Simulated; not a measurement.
# Cu3V2O8, RPBE: a self-consistent calculation at fixed positions

Program: an electronic-structure code (development build), plane waves with its own PAW datasets. The cell matches entry 9011233 of the Crystallography Open Database, at 0.977 times its volume per atom.

## Input

Lengths are in Å, energies in eV and positions fractional. Keys for the starting density, mixing and convergence are left out.

```yaml
crystal:
  lattice:
    - [5.15498194, 0.0, 0.0]
    - [1.98329894, 4.92865284, 0.0]
    - [0.14754598, 2.40868416, 5.98548366]
  atoms:
    - { symbol: Cu, position: [0.0, 0.0, 0.0] }
    - { symbol: Cu, position: [0.2859, 0.21618, 0.31047] }
    - { symbol: Cu, position: [0.7141, 0.78382, 0.68953] }
    - { symbol: V, position: [0.3712, 0.3538, 0.78267] }
    - { symbol: V, position: [0.6288, 0.6462, 0.21733] }
    - { symbol: O, position: [0.8601, 0.313, 0.3408] }
    - { symbol: O, position: [0.1399, 0.687, 0.6592] }
    - { symbol: O, position: [0.31, 0.6289, 0.1652] }
    - { symbol: O, position: [0.69, 0.3711, 0.8348] }
    - { symbol: O, position: [0.2365, 0.1929, 0.0267] }
    - { symbol: O, position: [0.7635, 0.8071, 0.9733] }
    - { symbol: O, position: [0.386, 0.1686, 0.607] }
    - { symbol: O, position: [0.614, 0.8314, 0.393] }
kpoints:
  mp_grid: { grid: [4, 4, 3], shift: [0.5, 0.0, 0.5] }
magnetization:
  spin_polarized: false
scf:
  occupations: { method: fermi_dirac }
  lower_state_search: "off"
hamiltonian:
  pseudopotentials: { kind: paw }
  xc: rpbe
basis:
  ecutwfc: 420
```

## Result

- Free energy: -30277.7536 eV per cell, -2329.0580 eV per atom (its zero depends on the PAW datasets)
- Energy extrapolated to zero smearing: -30277.6369 eV per cell
- Valence electrons: 131
- k-points at the start of the run: 24
- Spin: not polarised

Electrons near each atom are the smooth valence density's integral over a sphere (radii in Å: Cu 1.40, V 1.40, O 0.95). The spheres may overlap, only waves up to 11 Å⁻¹ are summed, and the values aren't ionic charges.

| Atom | Electrons |
|---|---|
| Cu 1 | 19.05 |
| Cu 2 | 18.99 |
| Cu 3 | 18.99 |
| V 4 | 14.88 |
| V 5 | 14.88 |
| O 6 | 5.74 |
| O 7 | 5.74 |
| O 8 | 5.73 |
| O 9 | 5.73 |
| O 10 | 5.77 |
| O 11 | 5.77 |
| O 12 | 5.76 |
| O 13 | 5.76 |

Long-wave Fourier components of the smooth valence density, as the integral over the cell of the density times exp(-iG·r), in electrons:

| h k l | d, Å | Re | Im |
|---|---|---|---|
| 0 0 1 | 5.986 | 10.9 | 0.00 |
| 1 0 0 | 4.744 | -9.38 | 0.00 |
| 0 1 0 | 4.572 | 8.57 | 0.00 |
| 0 1 1 | 4.543 | -2.17 | 0.00 |
| 1 1 0 | 4.217 | -24.0 | 0.00 |
| 1 0 -1 | 3.970 | 31.6 | 0.00 |
| 1 1 1 | 3.899 | 2.44 | 0.00 |
| 1 0 1 | 3.508 | 2.63 | 0.00 |
| 1 1 -1 | 3.123 | 48.0 | 0.00 |
| 0 1 -1 | 3.115 | 20.0 | 0.00 |
| 0 1 2 | 3.087 | 55.7 | 0.00 |
| 0 0 2 | 2.993 | -19.1 | 0.00 |
| 1 -1 -1 | 2.886 | 13.0 | 0.00 |
| 1 -1 0 | 2.792 | 52.8 | 0.00 |

This state isn't known to be the ground state.
